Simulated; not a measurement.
# P8S8, LDA: a self-consistent calculation at fixed positions

Program: an electronic-structure code (development build), plane waves with its own PAW datasets. The cell is a known structure type with other elements put in, at an estimated volume. It was generated, and needn't be a real material.

## Input

Lengths are in Å, energies in eV and positions fractional. Keys for the starting density, mixing and convergence are left out.

```yaml
crystal:
  lattice:
    - [4.879596, 4.574774, 0.0]
    - [4.879596, -4.574774, 0.0]
    - [1.882739, 0.0, -8.506552]
  atoms:
    - { symbol: P, position: [0.793, 0.2046, 0.9449] }
    - { symbol: P, position: [0.7954, 0.207, 0.5551] }
    - { symbol: P, position: [0.207, 0.7954, 0.0551] }
    - { symbol: P, position: [0.2046, 0.793, 0.4449] }
    - { symbol: P, position: [0.4389, 0.2413, 0.8739] }
    - { symbol: P, position: [0.7587, 0.5611, 0.6261] }
    - { symbol: P, position: [0.5611, 0.7587, 0.1261] }
    - { symbol: P, position: [0.2413, 0.4389, 0.3739] }
    - { symbol: S, position: [0.9469, 0.0531, 0.75] }
    - { symbol: S, position: [0.0531, 0.9469, 0.25] }
    - { symbol: S, position: [0.4478, 0.5522, 0.75] }
    - { symbol: S, position: [0.5522, 0.4478, 0.25] }
    - { symbol: S, position: [0.4937, 0.1033, 0.6594] }
    - { symbol: S, position: [0.8967, 0.5063, 0.8406] }
    - { symbol: S, position: [0.5063, 0.8967, 0.3406] }
    - { symbol: S, position: [0.1033, 0.4937, 0.1594] }
kpoints:
  mp_grid: { grid: [3, 3, 2], shift: [0.0, 0.0, 0.5] }
magnetization:
  spin_polarized: false
scf:
  occupations: { method: fermi_dirac, width: 0.0534 }
  lower_state_search: "off"
hamiltonian:
  pseudopotentials: { kind: paw }
  xc: lda
basis:
  ecutwfc: 420
```

## Result

- Free energy: -12764.6174 eV per cell, -797.7886 eV per atom (its zero depends on the PAW datasets)
- Energy extrapolated to zero smearing: -12764.6174 eV per cell
- Valence electrons: 88
- k-points at the start of the run: 6
- Spin: not polarised

Electrons near each atom are the smooth valence density's integral over a sphere (radii in Å: P 1.39, S 1.32). The spheres may overlap, only waves up to 11 Å⁻¹ are summed, and the values aren't ionic charges.

| Atom | Electrons |
|---|---|
| P 1 | 4.47 |
| P 2 | 4.47 |
| P 3 | 4.47 |
| P 4 | 4.47 |
| P 5 | 4.48 |
| P 6 | 4.48 |
| P 7 | 4.48 |
| P 8 | 4.48 |
| S 9 | 5.32 |
| S 10 | 5.32 |
| S 11 | 5.34 |
| S 12 | 5.34 |
| S 13 | 5.34 |
| S 14 | 5.34 |
| S 15 | 5.34 |
| S 16 | 5.34 |

Long-wave Fourier components of the smooth valence density, as its integral over the cell times exp(-iG·r), in electrons:

| h k l | d, Å | Re | Im |
|---|---|---|---|
| 0 1 0 | 6.600 | -4.58 | 0.00 |
| 1 0 0 | 6.600 | -4.58 | 0.00 |
| 0 1 1 | 5.639 | 8.50 | 0.00 |
| 1 0 1 | 5.639 | -8.50 | 0.00 |
| 0 1 -1 | 4.873 | -15.1 | 0.00 |
| 1 0 -1 | 4.873 | 15.1 | 0.00 |
| 1 1 0 | 4.764 | 10.4 | 0.00 |
| 1 -1 0 | 4.575 | -6.05 | 0.00 |
| 0 0 2 | 4.253 | -13.8 | 0.00 |
| 1 -1 1 | 4.029 | 4.09 | 0.00 |
| 1 -1 -1 | 4.029 | -4.09 | 0.00 |
| 0 1 2 | 3.847 | 5.46 | 0.00 |
| 1 0 2 | 3.847 | 5.46 | 0.00 |
| 1 1 2 | 3.580 | -2.88 | 0.00 |

This state isn't known to be the ground state.
